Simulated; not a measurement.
# Eu2Lu2Cu2Te5, PBE: a self-consistent calculation at fixed positions

Program: an electronic-structure code (development build), plane waves with its own PAW datasets. The cell is a crystal's, with a point defect. It was generated, and needn't be a real material.

## Input

Lengths are in Å, energies in eV and positions fractional. Keys for the starting density, mixing and convergence are left out.

```yaml
crystal:
  lattice:
    - [4.199313, 0.005622, 0.028015]
    - [2.090302, -6.955682, 0.055083]
    - [-0.072538, 0.063923, -10.921515]
  atoms:
    - { symbol: Eu, position: [0.739265, 0.491421, 0.7364] }
    - { symbol: Eu, position: [0.246144, 0.501493, 0.24678] }
    - { symbol: Lu, position: [0.981599, 0.010816, 0.012899] }
    - { symbol: Lu, position: [0.002424, 0.997198, 0.498149] }
    - { symbol: Cu, position: [0.471541, 0.079154, 0.761361] }
    - { symbol: Cu, position: [0.531991, 0.937475, 0.248469] }
    - { symbol: Te, position: [0.914709, 0.172731, 0.258501] }
    - { symbol: Te, position: [0.355481, 0.277176, 0.938163] }
    - { symbol: Te, position: [0.645203, 0.724257, 0.436184] }
    - { symbol: Te, position: [0.636827, 0.702525, 0.061698] }
    - { symbol: Te, position: [0.346814, 0.28467, 0.559695] }
kpoints:
  mp_grid: { grid: [5, 3, 2], shift: [0.0, 0.5, 0.5] }
magnetization:
  spin_polarized: false
scf:
  occupations: { method: fermi_dirac }
  lower_state_search: "off"
hamiltonian:
  pseudopotentials: { kind: paw }
  xc: pbe
basis:
  ecutwfc: 420
```

## Result

- Free energy: -95143.6704 eV per cell, -8649.4246 eV per atom (its zero depends on the PAW datasets)
- Energy extrapolated to zero smearing: -95142.7277 eV per cell
- Valence electrons: 202
- k-points at the start of the run: 15
- Spin: not polarised

Electrons near each atom are the smooth valence density's integral over a sphere (radii in Å: Eu 1.40, Lu 1.40, Cu 1.40, Te 1.40). The spheres may overlap, only waves up to 11 Å⁻¹ are summed, and the values aren't ionic charges.

| Atom | Electrons |
|---|---|
| Eu 1 | 14.69 |
| Eu 2 | 14.77 |
| Lu 3 | 22.82 |
| Lu 4 | 22.87 |
| Cu 5 | 18.43 |
| Cu 6 | 18.56 |
| Te 7 | 14.35 |
| Te 8 | 14.31 |
| Te 9 | 14.30 |
| Te 10 | 14.23 |
| Te 11 | 14.27 |

Long-wave Fourier components of the smooth valence density, as its integral over the cell times exp(-iG·r), in electrons:

| h k l | d, Å | Re | Im |
|---|---|---|---|
| 0 0 1 | 10.920 | -0.43 | -17.9 |
| 0 1 0 | 6.958 | 43.1 | -16.4 |
| 0 1 -1 | 5.900 | -23.4 | 6.56 |
| 0 1 1 | 5.837 | 24.6 | -10.7 |
| 0 0 2 | 5.460 | 6.09 | -1.86 |
| 0 1 -2 | 4.320 | 20.4 | 7.37 |
| 0 1 2 | 4.271 | 23.9 | 14.6 |
| 1 0 0 | 4.023 | -11.5 | 7.57 |
| 1 1 0 | 4.017 | -10.5 | -4.18 |
| 1 1 -1 | 3.790 | 3.66 | 11.1 |
| 1 0 -1 | 3.787 | -5.28 | 12.9 |
| 1 0 1 | 3.764 | -0.31 | -11.0 |
| 1 1 1 | 3.750 | -4.36 | -8.05 |
| 0 0 3 | 3.640 | -0.46 | 5.79 |

This state isn't known to be the ground state.
